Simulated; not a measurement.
# ReInSr2O6, PBE: a self-consistent calculation at fixed positions

Program: an electronic-structure code (development build), plane waves with its own PAW datasets. The cell is a known structure type with other elements put in, at an estimated volume. It was generated, and needn't be a real material.

## Input

Lengths are in Å, energies in eV and positions fractional. Keys for the starting density, mixing and convergence are left out.

```yaml
crystal:
  lattice:
    - [0.0, 4.10099864, 4.10099864]
    - [4.10099864, 0.0, 4.10099864]
    - [4.10099864, 4.10099864, 0.0]
  atoms:
    - { symbol: Re, position: [0.0, 0.0, 0.0], spin: 2.0 }
    - { symbol: In, position: [0.5, 0.5, 0.5] }
    - { symbol: Sr, position: [0.25, 0.25, 0.25] }
    - { symbol: Sr, position: [0.75, 0.75, 0.75] }
    - { symbol: O, position: [0.76335049, 0.23664951, 0.23664951] }
    - { symbol: O, position: [0.23664951, 0.76335049, 0.76335049] }
    - { symbol: O, position: [0.23664951, 0.76335049, 0.23664951] }
    - { symbol: O, position: [0.76335049, 0.23664951, 0.76335049] }
    - { symbol: O, position: [0.23664951, 0.23664951, 0.76335049] }
    - { symbol: O, position: [0.76335049, 0.76335049, 0.23664951] }
kpoints:
  mp_grid: { grid: [4, 4, 4], shift: [0.0, 0.0, 0.0] }
magnetization:
  spin_polarized: true
scf:
  occupations: { method: gaussian, width: 0.0487 }
hamiltonian:
  pseudopotentials: { kind: paw }
  xc: pbe
basis:
  ecutwfc: 420
```

## Result

- Free energy: -26964.7643 eV per cell, -2696.4764 eV per atom (its zero depends on the PAW datasets)
- Energy extrapolated to zero smearing: -26964.7614 eV per cell
- Valence electrons: 84
- k-points at the start of the run: 8
- Spin: collinear
- Total spin moment of the cell: about 2.0 μB

Electrons near each atom are the smooth valence density's integral over a sphere (radii in Å: Re 1.40, In 1.40, Sr 1.40, O 0.95). The spheres may overlap, only waves up to 11 Å⁻¹ are summed, and the values aren't ionic charges. The spin moments are the program's own, from other spheres that don't overlap.

| Atom | Electrons | Spin moment, μB |
|---|---|---|
| Re 1 | 14.55 | 0.86 |
| In 2 | 11.67 | 0.00 |
| Sr 3 | 7.97 | 0.01 |
| Sr 4 | 7.97 | 0.01 |
| O 5 | 5.73 | 0.04 |
| O 6 | 5.73 | 0.04 |
| O 7 | 5.73 | 0.04 |
| O 8 | 5.73 | 0.04 |
| O 9 | 5.73 | 0.04 |
| O 10 | 5.73 | 0.04 |

Long-wave Fourier components of the smooth valence density, as the integral over the cell of the density times exp(-iG·r), in electrons:

| h k l | d, Å | Re | Im |
|---|---|---|---|
| 0 0 1 | 4.735 | 4.02 | 0.00 |
| 0 1 0 | 4.735 | 4.02 | 0.00 |
| 1 0 0 | 4.735 | 4.02 | 0.00 |
| 1 1 1 | 4.735 | 4.02 | 0.00 |
| 0 1 1 | 4.101 | 17.8 | 0.00 |
| 1 0 1 | 4.101 | 17.8 | 0.00 |
| 1 1 0 | 4.101 | 17.8 | 0.00 |
| 0 1 -1 | 2.900 | 15.3 | 0.00 |
| 1 0 -1 | 2.900 | 15.3 | 0.00 |
| 1 1 2 | 2.900 | 15.3 | 0.00 |
| 1 2 1 | 2.900 | 15.3 | 0.00 |
| 1 -1 0 | 2.900 | 15.3 | 0.00 |
| 2 1 1 | 2.900 | 15.3 | 0.00 |
| 0 1 2 | 2.473 | -0.50 | 0.00 |

This state isn't known to be the ground state.
